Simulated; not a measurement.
# SiSc2H2, a composed functional: a self-consistent calculation at fixed positions

Program: an electronic-structure code (development build), plane waves with its own PAW datasets. The cell is a known structure type with other elements put in, then strained and with its atoms displaced. It was generated, and needn't be a real material.

## Input

Lengths are in Å, energies in eV and positions fractional. Keys for the starting density, mixing and convergence are left out.

```yaml
crystal:
  lattice:
    - [0.06525, 3.431437, 0.050633]
    - [3.413425, 0.06525, -0.057424]
    - [1.831485, 1.667092, -5.353657]
  atoms:
    - { symbol: Si, position: [0.960461, 0.965665, 0.016846] }
    - { symbol: Sc, position: [0.338874, 0.324348, 0.321063] }
    - { symbol: Sc, position: [0.623819, 0.633788, 0.726033] }
    - { symbol: H, position: [0.132387, 0.166795, 0.739872] }
    - { symbol: H, position: [0.823399, 0.789993, 0.324562] }
kpoints:
  mp_grid: { grid: [4, 4, 2], shift: [0, 0, 0] }
magnetization:
  spin_polarized: false
scf:
  occupations: { method: fermi_dirac, width: 0.1298 }
hamiltonian:
  pseudopotentials: { kind: paw }
  xc:
    exchange: pbe
    correlation: pbe
    exx: [{ coeff: 0.232, omega: 0.94 }, { coeff: 0.058 }]
basis:
  ecutwfc: 420
```

## Result

The hybrid ran on the mesh above. Its free energy and density were then corrected to a 6×6×4 mesh, by adding the change that a PBE run showed between the two meshes.

- Free energy: -4940.4131 eV per cell, -988.0826 eV per atom (its zero depends on the PAW datasets)
- Valence electrons: 28
- k-points at the start of the run: 20
- Spin: not polarised

Electrons near each atom are the smooth valence density's integral over a sphere (radii in Å: Si 1.40, Sc 1.40, H 0.66). The spheres may overlap, only waves up to 11 Å⁻¹ are summed, and the values aren't ionic charges.

| Atom | Electrons |
|---|---|
| Si 1 | 3.72 |
| Sc 2 | 9.56 |
| Sc 3 | 9.60 |
| H 4 | 0.73 |
| H 5 | 0.68 |

Long-wave Fourier components of the smooth valence density, as its integral over the cell times exp(-iG·r), in electrons:

| h k l | d, Å | Re | Im |
|---|---|---|---|
| 0 0 1 | 5.346 | -2.99 | 0.59 |
| 1 0 0 | 3.294 | -6.34 | -0.52 |
| 0 1 1 | 3.282 | -5.97 | 0.22 |
| 1 0 1 | 3.236 | -5.34 | 0.37 |
| 0 1 0 | 3.216 | -5.69 | -0.62 |
| 0 0 2 | 2.673 | -9.03 | 2.97 |
| 1 0 -1 | 2.510 | 9.09 | 2.42 |
| 0 1 2 | 2.508 | 9.47 | -1.35 |
| 1 1 1 | 2.466 | 11.8 | 1.28 |
| 1 0 2 | 2.433 | 9.18 | -1.44 |
| 0 1 -1 | 2.422 | 8.81 | 2.47 |
| 1 -1 0 | 2.372 | 11.2 | -0.12 |
| 1 1 2 | 2.242 | -2.40 | 0.19 |
| 1 1 0 | 2.237 | -2.89 | -0.72 |

This state isn't known to be the ground state.
